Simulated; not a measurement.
# Te4Sn4Ga, r2SCAN: a self-consistent calculation at fixed positions

Program: an electronic-structure code (development build), plane waves with its own PAW datasets. The cell is a crystal's, with a point defect. It was generated, and needn't be a real material.

## Input

Lengths are in Å, energies in eV and positions fractional. Keys for the starting density, mixing and convergence are left out.

```yaml
crystal:
  lattice:
    - [-3.021968, 6.79014, 3.433577]
    - [3.174701, -3.391003, 7.011753]
    - [3.450676, 3.620935, -0.023022]
  atoms:
    - { symbol: Te, position: [0.110473, 0.196467, 0.449593] }
    - { symbol: Te, position: [0.128296, 0.700474, 0.931018] }
    - { symbol: Te, position: [0.618566, 0.913542, 0.172978] }
    - { symbol: Te, position: [0.598794, 0.434836, 0.712976] }
    - { symbol: Sn, position: [0.997458, 0.00289, 0.014913] }
    - { symbol: Sn, position: [0.999062, 0.508211, 0.507506] }
    - { symbol: Sn, position: [0.521698, 0.74828, 0.711128] }
    - { symbol: Sn, position: [0.505173, 0.245389, 0.252361] }
    - { symbol: Ga, position: [0.913115, 0.316444, 0.01841] }
kpoints:
  mp_grid: { grid: [3, 2, 4], shift: [0.0, 0.5, 0.5] }
magnetization:
  spin_polarized: false
scf:
  occupations: { method: fermi_dirac }
  lower_state_search: "off"
hamiltonian:
  pseudopotentials: { kind: paw }
  xc: r2scan
basis:
  ecutwfc: 500
```

## Result

- Free energy: -55922.3463 eV per cell, -6213.5940 eV per atom (its zero depends on the PAW datasets)
- Energy extrapolated to zero smearing: -55922.2782 eV per cell
- Valence electrons: 133
- k-points at the start of the run: 12
- Spin: not polarised

Electrons near each atom are the smooth valence density's integral over a sphere (radii in Å: Te 1.40, Sn 1.40, Ga 1.40). The spheres may overlap, only waves up to 11 Å⁻¹ are summed, and the values aren't ionic charges.

| Atom | Electrons |
|---|---|
| Te 1 | 14.13 |
| Te 2 | 14.10 |
| Te 3 | 14.13 |
| Te 4 | 14.15 |
| Sn 5 | 12.17 |
| Sn 6 | 12.17 |
| Sn 7 | 12.19 |
| Sn 8 | 12.12 |
| Ga 9 | 11.80 |

Long-wave Fourier components of the smooth valence density, as its integral over the cell times exp(-iG·r), in electrons:

| h k l | d, Å | Re | Im |
|---|---|---|---|
| 0 1 0 | 8.346 | -5.28 | -8.88 |
| 1 0 0 | 7.633 | 9.18 | 7.21 |
| 1 -1 0 | 6.000 | -5.92 | 8.70 |
| 1 1 0 | 5.325 | 1.71 | -11.5 |
| 1 0 1 | 4.800 | 10.2 | 4.81 |
| 0 0 1 | 4.697 | 10.5 | 0.38 |
| 1 -1 1 | 4.287 | -6.06 | 4.67 |
| 0 2 0 | 4.173 | -12.4 | 10.4 |
| 0 1 1 | 4.107 | -3.10 | -11.4 |
| 0 1 -1 | 4.079 | 35.2 | 35.4 |
| 1 1 1 | 4.046 | 37.7 | 34.8 |
| 1 -2 0 | 3.860 | 34.3 | 33.7 |
| 2 0 0 | 3.817 | 49.1 | -38.0 |
| 2 -1 0 | 3.639 | -15.2 | 3.97 |

This state isn't known to be the ground state.
